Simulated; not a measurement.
# TeBr3CN, r2SCAN: a self-consistent calculation at fixed positions

Program: an electronic-structure code (development build), plane waves with its own PAW datasets. The system is an isolated atom, molecule or cluster in a periodic box.

## Input

Lengths are in Å, energies in eV and positions fractional. Keys for the starting density, mixing and convergence are left out.

```yaml
crystal:
  lattice:
    - [15.983244, 0.0, 0.0]
    - [0.0, 15.983244, 0.0]
    - [0.0, 0.0, 15.983244]
  atoms:
    - { symbol: Te, position: [0.5, 0.5, 0.5] }
    - { symbol: Br, position: [0.646600934, 0.5, 0.5] }
    - { symbol: Br, position: [0.5, 0.646600934, 0.5] }
    - { symbol: Br, position: [0.353399066, 0.5, 0.5] }
    - { symbol: C, position: [0.5, 0.376250897, 0.5] }
    - { symbol: "N", position: [0.5, 0.303674891, 0.5] }
kpoints:
  mp_grid: { grid: [1, 1, 1], shift: [0.0, 0.0, 0.0] }
magnetization:
  spin_polarized: false
scf:
  occupations: { method: fermi_dirac }
  lower_state_search: "off"
hamiltonian:
  pseudopotentials: { kind: paw }
  xc: r2scan
basis:
  ecutwfc: 500
```

## Result

- Free energy: -16005.3241 eV per cell, -2667.5540 eV per atom (its zero depends on the PAW datasets)
- Energy extrapolated to zero smearing: -16005.2186 eV per cell
- Valence electrons: 46
- k-points at the start of the run: 1
- Spin: not polarised

Electrons near each atom are the smooth valence density's integral over a sphere (radii in Å: Te 1.40, Br 1.40, C 1.06, N 1.02). The spheres may overlap, only waves up to 11 Å⁻¹ are summed, and the values aren't ionic charges.

| Atom | Electrons |
|---|---|
| Te 1 | 14.60 |
| Br 2 | 6.17 |
| Br 3 | 6.18 |
| Br 4 | 6.17 |
| C 5 | 4.76 |
| N 6 | 5.21 |

Long-wave Fourier components of the smooth valence density, as its integral over the cell times exp(-iG·r), in electrons:

| h k l | d, Å | Re | Im |
|---|---|---|---|
| 0 0 1 | 15.983 | -44.8 | 0.00 |
| 0 1 0 | 15.983 | -37.5 | -2.12 |
| 1 0 0 | 15.983 | -39.4 | 0.00 |
| 0 1 1 | 11.302 | 36.5 | 2.16 |
| 0 1 -1 | 11.302 | 36.5 | 2.16 |
| 1 0 1 | 11.302 | 38.4 | 0.00 |
| 1 0 -1 | 11.302 | 38.4 | 0.00 |
| 1 1 0 | 11.302 | 31.4 | 2.16 |
| 1 -1 0 | 11.302 | 31.4 | -2.16 |
| 1 1 1 | 9.228 | -30.6 | -2.20 |
| 1 1 -1 | 9.228 | -30.6 | -2.20 |
| 1 -1 1 | 9.228 | -30.6 | 2.20 |
| 1 -1 -1 | 9.228 | -30.6 | 2.20 |
| 0 0 2 | 7.992 | 41.4 | 0.00 |

This state isn't known to be the ground state.
